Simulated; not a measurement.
# N4, PBE: a self-consistent calculation at fixed positions

Program: an electronic-structure code (development build), plane waves with its own PAW datasets. The cell is a known structure type with other elements put in, then strained and with its atoms displaced. It was generated, and needn't be a real material.

## Input

Lengths are in Å, energies in eV and positions fractional. Keys for the starting density, mixing and convergence are left out.

```yaml
crystal:
  lattice:
    - [1.322051, 2.284238, -0.010155]
    - [-1.316948, 2.281292, -0.004641]
    - [-0.014157, -0.021933, 6.793875]
  atoms:
    - { symbol: "N", position: [0.332108, 0.339622, 0.165585] }
    - { symbol: "N", position: [0.678252, 0.664802, 0.642741] }
    - { symbol: "N", position: [0.388734, 0.301334, 0.330362] }
    - { symbol: "N", position: [0.693843, 0.647438, 0.833432] }
kpoints:
  mp_grid: { grid: [8, 8, 3], shift: [0.5, 0.0, 0.0] }
magnetization:
  spin_polarized: false
scf:
  occupations: { method: fermi_dirac }
  lower_state_search: "off"
hamiltonian:
  pseudopotentials: { kind: paw }
  xc: pbe
basis:
  ecutwfc: 420
```

## Result

- Free energy: -1531.8544 eV per cell, -382.9636 eV per atom (its zero depends on the PAW datasets)
- Energy extrapolated to zero smearing: -1531.8544 eV per cell
- Valence electrons: 20
- k-points at the start of the run: 96
- Spin: not polarised

Electrons near each atom are the smooth valence density's integral over a sphere (radii in Å: N 1.02). The spheres may overlap, only waves up to 11 Å⁻¹ are summed, and the values aren't ionic charges.

| Atom | Electrons |
|---|---|
| N 1 | 5.49 |
| N 2 | 4.94 |
| N 3 | 5.50 |
| N 4 | 4.93 |

Long-wave Fourier components of the smooth valence density, as its integral over the cell times exp(-iG·r), in electrons:

| h k l | d, Å | Re | Im |
|---|---|---|---|
| 0 0 1 | 6.794 | -0.46 | -0.41 |
| 0 0 2 | 3.397 | -5.92 | -0.46 |
| 1 0 0 | 2.287 | -5.06 | 0.71 |
| 1 1 0 | 2.283 | -4.77 | 0.44 |
| 0 1 0 | 2.283 | -4.83 | -0.43 |
| 0 0 3 | 2.265 | -0.23 | 1.08 |
| 1 0 -1 | 2.172 | 6.98 | -1.62 |
| 1 1 -1 | 2.168 | -6.71 | 0.55 |
| 0 1 1 | 2.164 | -6.89 | -0.59 |
| 0 1 -1 | 2.163 | 6.38 | 0.13 |
| 1 0 1 | 2.163 | -5.88 | 0.56 |
| 1 1 1 | 2.160 | 6.70 | -0.13 |
| 1 0 -2 | 1.903 | 1.95 | 0.46 |
| 1 1 -2 | 1.900 | 1.62 | -0.96 |

This state isn't known to be the ground state.
